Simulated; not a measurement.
# BiAgCs2Br6, PBE: a self-consistent calculation at fixed positions

Program: an electronic-structure code (development build), plane waves with its own PAW datasets. The cell is strained, with displaced atoms. It was generated, and needn't be a real material.

## Input

Lengths are in Å, energies in eV and positions fractional. Keys for the starting density, mixing and convergence are left out.

```yaml
crystal:
  lattice:
    - [0.007846, 5.770554, 5.737049]
    - [5.748487, -0.018348, 5.763243]
    - [5.66792, 5.71618, 0.06222]
  atoms:
    - { symbol: Bi, position: [0.985481, 0.023926, 0.000497] }
    - { symbol: Ag, position: [0.516828, 0.496325, 0.494518] }
    - { symbol: Cs, position: [0.249575, 0.268771, 0.261012] }
    - { symbol: Cs, position: [0.74686, 0.744696, 0.770274] }
    - { symbol: Br, position: [0.261501, 0.750363, 0.247227] }
    - { symbol: Br, position: [0.264202, 0.744727, 0.727602] }
    - { symbol: Br, position: [0.747171, 0.254427, 0.745889] }
    - { symbol: Br, position: [0.737264, 0.246444, 0.268224] }
    - { symbol: Br, position: [0.237534, 0.261269, 0.762329] }
    - { symbol: Br, position: [0.739474, 0.746066, 0.25584] }
kpoints:
  mp_grid: { grid: [3, 3, 3], shift: [0.5, 0.0, 0.5] }
magnetization:
  spin_polarized: false
scf:
  occupations: { method: fermi_dirac, width: 0.0142 }
  lower_state_search: "off"
hamiltonian:
  pseudopotentials: { kind: paw }
  xc: pbe
basis:
  ecutwfc: 420
```

## Result

- Free energy: -48038.9598 eV per cell, -4803.8960 eV per atom (its zero depends on the PAW datasets)
- Energy extrapolated to zero smearing: -48038.9598 eV per cell
- Valence electrons: 94
- k-points at the start of the run: 14
- Spin: not polarised

Electrons near each atom are the smooth valence density's integral over a sphere (radii in Å: Bi 1.40, Ag 1.40, Cs 1.40, Br 1.40). The spheres may overlap, only waves up to 11 Å⁻¹ are summed, and the values aren't ionic charges.

| Atom | Electrons |
|---|---|
| Bi 1 | 12.55 |
| Ag 2 | 17.91 |
| Cs 3 | 6.67 |
| Cs 4 | 6.67 |
| Br 5 | 6.04 |
| Br 6 | 6.05 |
| Br 7 | 6.07 |
| Br 8 | 6.08 |
| Br 9 | 6.06 |
| Br 10 | 6.07 |

Long-wave Fourier components of the smooth valence density, as its integral over the cell times exp(-iG·r), in electrons:

| h k l | d, Å | Re | Im |
|---|---|---|---|
| 0 1 0 | 6.659 | -6.54 | -2.07 |
| 1 1 1 | 6.631 | -5.58 | 0.01 |
| 1 0 0 | 6.618 | -6.12 | 2.90 |
| 0 0 1 | 6.535 | -5.50 | -0.71 |
| 1 0 1 | 5.752 | 27.1 | 1.31 |
| 1 1 0 | 5.718 | 27.1 | -2.47 |
| 0 1 1 | 5.703 | 27.1 | -0.37 |
| 1 -1 0 | 4.076 | 25.2 | 2.22 |
| 1 2 1 | 4.070 | 25.3 | -4.72 |
| 2 1 1 | 4.069 | 25.4 | -3.00 |
| 0 1 -1 | 4.042 | 25.3 | -0.97 |
| 1 1 2 | 4.024 | 25.3 | -3.97 |
| 1 0 -1 | 4.007 | 25.4 | -1.51 |
| 2 0 1 | 3.477 | -4.61 | 4.04 |

This state isn't known to be the ground state.
